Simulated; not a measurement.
# FeSc3C4, PBE: a self-consistent calculation at fixed positions

Program: an electronic-structure code (development build), plane waves with its own PAW datasets. The cell matches entry 4109720 of the Crystallography Open Database, at 0.980 times its volume per atom.

## Input

Lengths are in Å, energies in eV and positions fractional. Keys for the starting density, mixing and convergence are left out.

```yaml
crystal:
  lattice:
    - [0.0, 4.351928, 0.0]
    - [3.345933, 0.0, 0.0]
    - [1.672967, 2.175964, -6.00672]
  atoms:
    - { symbol: Fe, position: [0.0, 0.5, 0.0] }
    - { symbol: Sc, position: [0.5, 0.0, 0.0] }
    - { symbol: Sc, position: [0.81111, 0.81111, 0.37778] }
    - { symbol: Sc, position: [0.18889, 0.18889, 0.62222] }
    - { symbol: C, position: [0.4598, 0.6252, 0.7496] }
    - { symbol: C, position: [0.7906, 0.6252, 0.7496] }
    - { symbol: C, position: [0.5402, 0.3748, 0.2504] }
    - { symbol: C, position: [0.2094, 0.3748, 0.2504] }
kpoints:
  mp_grid: { grid: [5, 6, 3], shift: [0.5, 0.5, 0.5] }
magnetization:
  spin_polarized: false
scf:
  occupations: { method: fermi_dirac }
  lower_state_search: "off"
hamiltonian:
  pseudopotentials: { kind: paw }
  xc: pbe
basis:
  ecutwfc: 420
```

## Result

- Free energy: -11895.2520 eV per cell, -1486.9065 eV per atom (its zero depends on the PAW datasets)
- Energy extrapolated to zero smearing: -11895.1938 eV per cell
- Valence electrons: 65
- k-points at the start of the run: 45
- Spin: not polarised

Electrons near each atom are the smooth valence density's integral over a sphere (radii in Å: Fe 1.40, Sc 1.40, C 1.06). The spheres may overlap, only waves up to 11 Å⁻¹ are summed, and the values aren't ionic charges.

| Atom | Electrons |
|---|---|
| Fe 1 | 16.28 |
| Sc 2 | 10.07 |
| Sc 3 | 9.93 |
| Sc 4 | 9.93 |
| C 5 | 4.15 |
| C 6 | 4.16 |
| C 7 | 4.15 |
| C 8 | 4.16 |

Long-wave Fourier components of the smooth valence density, as its integral over the cell times exp(-iG·r), in electrons:

| h k l | d, Å | Re | Im |
|---|---|---|---|
| 0 0 1 | 6.007 | 10.5 | 0.00 |
| 1 0 0 | 4.092 | 7.02 | 0.00 |
| 1 0 1 | 4.092 | 7.02 | 0.00 |
| 0 1 0 | 3.223 | -7.28 | 0.00 |
| 0 1 1 | 3.223 | -7.28 | 0.00 |
| 0 0 2 | 3.003 | 8.88 | 0.00 |
| 1 0 2 | 2.947 | -3.13 | 0.00 |
| 1 0 -1 | 2.947 | -3.13 | 0.00 |
| 1 1 1 | 2.653 | -0.70 | 0.00 |
| 1 -1 0 | 2.653 | -0.70 | 0.00 |
| 0 1 -1 | 2.568 | -9.14 | 0.00 |
| 0 1 2 | 2.568 | -9.14 | 0.00 |
| 1 1 0 | 2.426 | -22.6 | 0.00 |
| 1 1 2 | 2.426 | -22.6 | 0.00 |

This state isn't known to be the ground state.
